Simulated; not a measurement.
# NaH, PBEsol: a self-consistent calculation at fixed positions

Program: an electronic-structure code (development build), plane waves with its own PAW datasets. The cell is a known structure type with other elements put in, then strained and with its atoms displaced. It was generated, and needn't be a real material.

## Input

Lengths are in Å, energies in eV and positions fractional. Keys for the starting density, mixing and convergence are left out.

```yaml
crystal:
  lattice:
    - [-0.07233, 2.584136, 2.539778]
    - [2.611477, -0.091968, 2.559416]
    - [2.586787, 2.579084, -0.067278]
  atoms:
    - { symbol: Na, position: [0.945721, 0.04343, 0.007108] }
    - { symbol: H, position: [0.553066, 0.473908, 0.511764] }
kpoints:
  mp_grid: { grid: [6, 6, 6], shift: [0.5, 0.0, 0.5] }
magnetization:
  spin_polarized: false
scf:
  occupations: { method: methfessel_paxton, width: 0.0558 }
  lower_state_search: "off"
hamiltonian:
  pseudopotentials: { kind: paw }
  xc: pbesol
basis:
  ecutwfc: 420
```

## Result

- Free energy: -1491.7685 eV per cell, -745.8842 eV per atom (its zero depends on the PAW datasets)
- Energy extrapolated to zero smearing: -1491.7685 eV per cell
- Valence electrons: 10
- k-points at the start of the run: 108
- Spin: not polarised

Electrons near each atom are the smooth valence density's integral over a sphere (radii in Å: Na 1.40, H 0.66). The spheres may overlap, only waves up to 11 Å⁻¹ are summed, and the values aren't ionic charges.

| Atom | Electrons |
|---|---|
| Na 1 | 8.20 |
| H 2 | 0.58 |

Long-wave Fourier components of the smooth valence density, as its integral over the cell times exp(-iG·r), in electrons:

| h k l | d, Å | Re | Im |
|---|---|---|---|
| 0 1 0 | 3.071 | 5.66 | -1.95 |
| 1 0 0 | 3.040 | 5.54 | 2.52 |
| 0 0 1 | 3.034 | 5.87 | -0.24 |
| 1 1 1 | 2.931 | 5.84 | 0.34 |
| 0 1 1 | 2.634 | 6.65 | -1.90 |
| 1 0 1 | 2.625 | 6.63 | 1.56 |
| 1 1 0 | 2.582 | 6.87 | 0.31 |
| 1 -1 0 | 1.895 | 4.50 | 2.77 |
| 0 1 -1 | 1.873 | 5.28 | -1.06 |
| 1 0 -1 | 1.862 | 5.01 | 1.80 |
| 1 2 1 | 1.826 | 5.14 | -1.25 |
| 1 1 2 | 1.825 | 5.27 | -0.21 |
| 2 1 1 | 1.810 | 4.87 | 1.56 |
| 1 -1 1 | 1.610 | 3.46 | 2.49 |

This state isn't known to be the ground state.
